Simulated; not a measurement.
# MnF2, revPBE with spin-orbit coupling: a self-consistent calculation at fixed positions

Program: an electronic-structure code (development build), plane waves with its own PAW datasets. The cell is a known structure type with other elements put in, at an estimated volume. It was generated, and needn't be a real material.

## Input

Lengths are in Å, energies in eV and positions fractional. Keys for the starting density, mixing and convergence are left out.

```yaml
crystal:
  lattice:
    - [0.0, 2.508351, 2.508351]
    - [2.508351, 0.0, 2.508351]
    - [2.508351, 2.508351, 0.0]
  atoms:
    - { symbol: Mn, position: [0.0, 0.0, 0.0], spin: 4.5, spin_axis: [0.41923, -0.30445, -0.85531] }
    - { symbol: F, position: [0.25, 0.25, 0.25] }
    - { symbol: F, position: [0.75, 0.75, 0.75] }
kpoints:
  mp_grid: { grid: [6, 6, 6], shift: [0.0, 0.0, 0.0] }
magnetization:
  noncollinear: true
  spin_orbit: true
scf:
  occupations: { method: fermi_dirac }
hamiltonian:
  pseudopotentials: { kind: paw_fr }
  xc: revpbe
basis:
  ecutwfc: 420
```

## Result

- Free energy: -5523.0997 eV per cell, -1841.0332 eV per atom (its zero depends on the PAW datasets)
- Energy extrapolated to zero smearing: -5523.0997 eV per cell
- Valence electrons: 29
- k-points at the start of the run: 112
- Spin: spinor wavefunctions
- Total spin moment of the cell: about (2.1, -1.5, -4.3) μB

Electrons near each atom are the smooth valence density's integral over a sphere (radii in Å: Mn 1.40, F 0.96). The spheres may overlap, only waves up to 11 Å⁻¹ are summed, and the values aren't ionic charges. The spin moments are the program's own, under a smooth weight round each atom that overlaps its neighbours', so an atom can show some of a neighbour's spin and they needn't add up to the total.

| Atom | Electrons | Spin moment (x, y, z), μB |
|---|---|---|
| Mn 1 | 14.14 | 1.81, -1.32, -3.70 |
| F 2 | 6.78 | 0.20, -0.15, -0.41 |
| F 3 | 6.78 | 0.20, -0.15, -0.41 |

Long-wave Fourier components of the smooth valence density, as its integral over the cell times exp(-iG·r), in electrons:

| h k l | d, Å | Re | Im |
|---|---|---|---|
| 0 0 1 | 2.896 | 10.2 | 0.00 |
| 0 1 0 | 2.896 | 10.2 | 0.00 |
| 1 0 0 | 2.896 | 10.2 | 0.00 |
| 1 1 1 | 2.896 | 10.2 | 0.00 |
| 0 1 1 | 2.508 | -0.63 | 0.00 |
| 1 0 1 | 2.508 | -0.63 | 0.00 |
| 1 1 0 | 2.508 | -0.63 | 0.00 |
| 1 2 1 | 1.774 | 13.7 | 0.00 |
| 2 1 1 | 1.774 | 13.7 | 0.00 |
| 0 1 -1 | 1.774 | 13.7 | 0.00 |
| 1 0 -1 | 1.774 | 13.7 | 0.00 |
| 1 1 2 | 1.774 | 13.7 | 0.00 |
| 1 -1 0 | 1.774 | 13.7 | 0.00 |
| 0 1 2 | 1.513 | 5.41 | 0.00 |

This state isn't known to be the ground state.
